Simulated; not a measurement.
# Cu8Zr4S8, r2SCAN: a self-consistent calculation at fixed positions

Program: an electronic-structure code (development build), plane waves with its own PAW datasets. The cell is a known structure type with other elements put in, then strained and with its atoms displaced. It was generated, and needn't be a real material.

## Input

Lengths are in Å, energies in eV and positions fractional. Keys for the starting density, mixing and convergence are left out.

```yaml
crystal:
  lattice:
    - [1.861358, 3.448015, -6.498372]
    - [-3.795964, 6.834014, -0.054562]
    - [1.956518, 3.398649, 6.501289]
  atoms:
    - { symbol: Cu, position: [0.478822, 0.179125, 0.840992], spin: 1.0 }
    - { symbol: Cu, position: [0.502645, 0.651958, 0.867575], spin: 1.0 }
    - { symbol: Cu, position: [0.977241, 0.171302, 0.353508], spin: 1.0 }
    - { symbol: Cu, position: [0.973231, 0.649453, 0.337569], spin: 1.0 }
    - { symbol: Cu, position: [0.024758, 0.324126, 0.661362], spin: 1.0 }
    - { symbol: Cu, position: [0.016726, 0.824661, 0.632729], spin: 1.0 }
    - { symbol: Cu, position: [0.5318, 0.333708, 0.160026], spin: 1.0 }
    - { symbol: Cu, position: [0.492817, 0.864575, 0.123267], spin: 1.0 }
    - { symbol: Zr, position: [0.035424, 0.990603, 0.013573] }
    - { symbol: Zr, position: [0.985832, 0.507229, 0.993876] }
    - { symbol: Zr, position: [0.50535, 0.005969, 0.498435] }
    - { symbol: Zr, position: [0.505264, 0.483784, 0.530431] }
    - { symbol: S, position: [0.312416, 0.16055, 0.029555] }
    - { symbol: S, position: [0.312104, 0.652292, 0.039045] }
    - { symbol: S, position: [0.765118, 0.186558, 0.514823] }
    - { symbol: S, position: [0.785897, 0.664176, 0.509929] }
    - { symbol: S, position: [0.200147, 0.342329, 0.473936] }
    - { symbol: S, position: [0.210638, 0.846363, 0.414618] }
    - { symbol: S, position: [0.740073, 0.288308, 0.00348] }
    - { symbol: S, position: [0.729831, 0.822412, 0.972208] }
kpoints:
  mp_grid: { grid: [3, 3, 3], shift: [0.5, 0.0, 0.0] }
magnetization:
  spin_polarized: true
scf:
  occupations: { method: fermi_dirac, width: 0.0734 }
hamiltonian:
  pseudopotentials: { kind: paw }
  xc: r2scan
basis:
  ecutwfc: 500
```

## Result

- Free energy: -77086.5937 eV per cell, -3854.3297 eV per atom (its zero depends on the PAW datasets)
- Energy extrapolated to zero smearing: -77086.5071 eV per cell
- Valence electrons: 248
- k-points at the start of the run: 14
- Spin: collinear

Electrons near each atom are the smooth valence density's integral over a sphere (radii in Å: Cu 1.40, Zr 1.40, S 1.32). The spheres may overlap, only waves up to 11 Å⁻¹ are summed, and the values aren't ionic charges. The spin moments are the program's own, from other spheres that don't overlap.

| Atom | Electrons | Spin moment, μB |
|---|---|---|
| Cu 1 | 18.81 | 0.01 |
| Cu 2 | 18.50 | 0.01 |
| Cu 3 | 18.81 | 0.01 |
| Cu 4 | 18.97 | 0.02 |
| Cu 5 | 18.76 | 0.02 |
| Cu 6 | 18.38 | 0.01 |
| Cu 7 | 19.00 | 0.01 |
| Cu 8 | 18.91 | 0.01 |
| Zr 9 | 9.96 | -0.03 |
| Zr 10 | 9.89 | -0.41 |
| Zr 11 | 9.90 | 0.57 |
| Zr 12 | 9.93 | 0.47 |
| S 13 | 5.75 | 0.01 |
| S 14 | 5.54 | 0.00 |
| S 15 | 5.64 | 0.01 |
| S 16 | 5.51 | 0.01 |
| S 17 | 5.68 | 0.01 |
| S 18 | 5.56 | 0.01 |
| S 19 | 5.66 | 0.01 |
| S 20 | 5.60 | 0.01 |

Long-wave Fourier components of the smooth valence density, as its integral over the cell times exp(-iG·r), in electrons:

| h k l | d, Å | Re | Im |
|---|---|---|---|
| 0 1 0 | 6.643 | -1.53 | -6.15 |
| 1 0 -1 | 6.499 | -59.3 | 1.89 |
| 1 1 0 | 6.072 | -1.94 | -1.98 |
| 0 1 1 | 6.034 | 3.16 | 0.74 |
| 0 0 1 | 5.951 | 3.00 | -2.95 |
| 1 0 0 | 5.906 | -0.89 | 1.88 |
| 1 1 -1 | 4.685 | 0.67 | -2.89 |
| 1 -1 -1 | 4.607 | 2.61 | -10.6 |
| 1 1 1 | 3.918 | -0.74 | -9.56 |
| 1 2 0 | 3.756 | -1.05 | -7.27 |
| 0 2 1 | 3.727 | 4.30 | -7.14 |
| 2 1 -1 | 3.673 | -0.25 | -1.06 |
| 0 1 -1 | 3.668 | -0.33 | 6.89 |
| 1 0 -2 | 3.648 | -2.30 | -1.51 |

This state isn't known to be the ground state.
